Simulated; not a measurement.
# S4N4O, a composed functional: a self-consistent calculation at fixed positions

Program: an electronic-structure code (development build), plane waves with its own PAW datasets. The cell is a crystal's, with a point defect. It was generated, and needn't be a real material.

## Input

Lengths are in Å, energies in eV and positions fractional. Keys for the starting density, mixing and convergence are left out.

```yaml
crystal:
  lattice:
    - [4.217995, 0.137973, -0.023795]
    - [0.148355, 4.599285, -0.077674]
    - [1.565463, -0.073705, 7.375098]
  atoms:
    - { symbol: S, position: [0.152224, 0.421056, 0.174799] }
    - { symbol: S, position: [0.335002, 0.871122, 0.339701] }
    - { symbol: S, position: [0.843544, 0.58675, 0.843965] }
    - { symbol: S, position: [0.614934, 0.103787, 0.659919] }
    - { symbol: "N", position: [0.228086, 0.055032, 0.142638] }
    - { symbol: "N", position: [0.263923, 0.526643, 0.355486] }
    - { symbol: "N", position: [0.789501, 0.94362, 0.84277] }
    - { symbol: "N", position: [0.734597, 0.467521, 0.658153] }
    - { symbol: O, position: [0.692602, 0.149771, 0.083329] }
kpoints:
  mp_grid: { grid: [5, 4, 3], shift: [0.5, 0.0, 0.0] }
magnetization:
  spin_polarized: false
scf:
  occupations: { method: fermi_dirac }
  lower_state_search: "off"
hamiltonian:
  pseudopotentials: { kind: paw }
  xc: { exchange: r2scan, correlation: pbesol }
basis:
  ecutwfc: 500
```

## Result

- Free energy: -5734.0392 eV per cell, -637.1155 eV per atom (its zero depends on the PAW datasets)
- Energy extrapolated to zero smearing: -5733.9820 eV per cell
- Valence electrons: 50
- k-points at the start of the run: 31
- Spin: not polarised

Electrons near each atom are the smooth valence density's integral over a sphere (radii in Å: S 1.32, N 1.02, O 0.95). The spheres may overlap, only waves up to 11 Å⁻¹ are summed, and the values aren't ionic charges.

| Atom | Electrons |
|---|---|
| S 1 | 6.15 |
| S 2 | 5.84 |
| S 3 | 6.11 |
| S 4 | 5.52 |
| N 5 | 4.81 |
| N 6 | 5.18 |
| N 7 | 4.92 |
| N 8 | 4.98 |
| O 9 | 5.35 |

Long-wave Fourier components of the smooth valence density, as its integral over the cell times exp(-iG·r), in electrons:

| h k l | d, Å | Re | Im |
|---|---|---|---|
| 0 0 1 | 7.381 | 4.67 | -2.62 |
| 0 1 0 | 4.590 | 1.76 | -3.74 |
| 1 0 0 | 4.123 | -1.46 | 4.12 |
| 1 0 1 | 3.959 | -15.3 | 5.05 |
| 0 1 -1 | 3.958 | 7.51 | -2.67 |
| 0 1 1 | 3.841 | 3.48 | -4.33 |
| 0 0 2 | 3.690 | -8.00 | -3.89 |
| 1 0 -1 | 3.323 | 19.9 | 3.80 |
| 1 1 0 | 3.181 | -1.25 | 3.96 |
| 1 0 2 | 3.079 | 2.75 | 3.92 |
| 1 1 1 | 3.074 | -2.30 | 0.94 |
| 1 -1 0 | 2.965 | -6.41 | 0.54 |
| 1 -1 1 | 2.927 | 5.78 | 2.89 |
| 0 1 -2 | 2.924 | 13.0 | 1.18 |

This state isn't known to be the ground state.
